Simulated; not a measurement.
# P4Cu2Y, PBE: a self-consistent calculation at fixed positions

Program: an electronic-structure code (development build), plane waves with its own PAW datasets. The cell is a crystal's, with a point defect. It was generated, and needn't be a real material.

## Input

Lengths are in Å, energies in eV and positions fractional. Keys for the starting density, mixing and convergence are left out.

```yaml
crystal:
  lattice:
    - [2.592258, 2.630281, 0.010674]
    - [2.579588, -2.617747, -0.019555]
    - [0.016273, -0.054802, -9.381037]
  atoms:
    - { symbol: P, position: [0.249788, 0.233454, 0.995137] }
    - { symbol: P, position: [0.744494, 0.746143, 0.997673] }
    - { symbol: Cu, position: [0.253685, 0.253604, 0.497212], spin: 1.0 }
    - { symbol: Cu, position: [0.752751, 0.7614, 0.500255], spin: 1.0 }
    - { symbol: "Y", position: [0.247099, 0.72592, 0.765371] }
    - { symbol: P, position: [0.27072, 0.743584, 0.344873] }
    - { symbol: P, position: [0.749092, 0.257435, 0.655482] }
kpoints:
  mp_grid: { grid: [5, 5, 2], shift: [0.5, 0.0, 0.0] }
magnetization:
  spin_polarized: true
scf:
  occupations: { method: fermi_dirac }
hamiltonian:
  pseudopotentials: { kind: paw }
  xc: pbe
basis:
  ecutwfc: 420
```

## Result

- Free energy: -20123.3349 eV per cell, -2874.7621 eV per atom (its zero depends on the PAW datasets)
- Energy extrapolated to zero smearing: -20123.2694 eV per cell
- Valence electrons: 69
- k-points at the start of the run: 26
- Spin: collinear, with every site's spin moment under 0.01 μB

Electrons near each atom are the smooth valence density's integral over a sphere (radii in Å: P 1.39, Cu 1.40, Y 1.40). The spheres may overlap, only waves up to 11 Å⁻¹ are summed, and the values aren't ionic charges.

| Atom | Electrons |
|---|---|
| P 1 | 4.35 |
| P 2 | 4.33 |
| Cu 3 | 19.02 |
| Cu 4 | 19.02 |
| Y 5 | 9.12 |
| P 6 | 4.38 |
| P 7 | 4.86 |

Long-wave Fourier components of the smooth valence density, as its integral over the cell times exp(-iG·r), in electrons:

| h k l | d, Å | Re | Im |
|---|---|---|---|
| 0 0 1 | 9.380 | -31.8 | 9.85 |
| 0 0 2 | 4.690 | 29.9 | 2.30 |
| 1 0 0 | 3.693 | -0.40 | -6.39 |
| 0 1 0 | 3.675 | -0.25 | 6.25 |
| 1 0 -1 | 3.443 | -1.86 | -0.97 |
| 0 1 1 | 3.434 | -3.05 | -0.28 |
| 1 0 1 | 3.429 | 2.26 | -0.28 |
| 0 1 -1 | 3.409 | 1.96 | 1.57 |
| 0 0 3 | 3.127 | -23.8 | -5.72 |
| 1 0 -2 | 2.909 | -4.77 | 5.08 |
| 0 1 2 | 2.908 | -1.73 | -4.96 |
| 1 0 2 | 2.893 | 4.39 | 4.66 |
| 0 1 -2 | 2.878 | 4.91 | -4.64 |
| 1 -1 0 | 2.624 | 22.8 | 1.36 |

This state isn't known to be the ground state.
